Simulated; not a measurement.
# La2GeMgO6, PBE: a self-consistent calculation at fixed positions

Program: an electronic-structure code (development build), plane waves with its own PAW datasets. The cell is disordered. It was generated, and needn't be a real material.

## Input

Lengths are in Å, energies in eV and positions fractional. Keys for the starting density, mixing and convergence are left out.

```yaml
crystal:
  lattice:
    - [4.417149, 0.019115, 0.540008]
    - [-0.05176, 5.409733, -0.265326]
    - [-0.566569, 0.729534, 5.447525]
  atoms:
    - { symbol: La, position: [0.609096, 0.792254, 0.305299] }
    - { symbol: Ge, position: [0.862096, 0.304723, 0.328246] }
    - { symbol: Mg, position: [0.336561, 0.219354, 0.544299] }
    - { symbol: O, position: [0.114566, 0.016629, 0.259068] }
    - { symbol: O, position: [0.793414, 0.909663, 0.872468] }
    - { symbol: O, position: [0.113004, 0.678295, 0.124345] }
    - { symbol: O, position: [0.934242, 0.005079, 0.599682] }
    - { symbol: O, position: [0.129891, 0.049887, 0.879121] }
    - { symbol: O, position: [0.456291, 0.365303, 0.18373] }
    - { symbol: La, position: [0.831326, 0.448365, 0.81677] }
kpoints:
  mp_grid: { grid: [4, 4, 3], shift: [0.0, 0.0, 0.0] }
magnetization:
  spin_polarized: false
scf:
  occupations: { method: tetrahedron }
  lower_state_search: "off"
hamiltonian:
  pseudopotentials: { kind: paw }
  xc: pbe
basis:
  ecutwfc: 420
```

## Result

- Free energy: -22113.4725 eV per cell, -2211.3473 eV per atom (its zero depends on the PAW datasets)
- Valence electrons: 82
- k-points at the start of the run: 26
- Spin: not polarised

Electrons near each atom are the smooth valence density's integral over a sphere (radii in Å: La 1.40, Ge 1.40, Mg 1.40, O 0.95). The spheres may overlap, only waves up to 11 Å⁻¹ are summed, and the values aren't ionic charges.

| Atom | Electrons |
|---|---|
| La 1 | 8.32 |
| Ge 2 | 13.49 |
| Mg 3 | 9.53 |
| O 4 | 5.58 |
| O 5 | 5.55 |
| O 6 | 5.53 |
| O 7 | 5.61 |
| O 8 | 5.48 |
| O 9 | 5.59 |
| La 10 | 8.33 |

Long-wave Fourier components of the smooth valence density, as its integral over the cell times exp(-iG·r), in electrons:

| h k l | d, Å | Re | Im |
|---|---|---|---|
| 0 0 1 | 5.505 | -4.36 | -12.2 |
| 0 1 0 | 5.397 | 6.77 | -13.7 |
| 1 0 0 | 4.449 | 14.0 | 6.51 |
| 0 1 1 | 4.028 | -4.60 | 18.4 |
| 0 1 -1 | 3.700 | -1.47 | 6.09 |
| 1 0 1 | 3.493 | 2.29 | 2.19 |
| 1 -1 0 | 3.454 | 9.67 | -4.70 |
| 1 0 -1 | 3.428 | 3.77 | -2.94 |
| 1 1 0 | 3.412 | 4.63 | -6.55 |
| 1 1 1 | 2.993 | -0.88 | -2.09 |
| 1 -1 -1 | 2.979 | -4.74 | -10.6 |
| 1 -1 1 | 2.876 | -0.16 | 5.88 |
| 1 1 -1 | 2.815 | 7.48 | 10.7 |
| 0 0 2 | 2.752 | -9.56 | 6.42 |

This state isn't known to be the ground state.
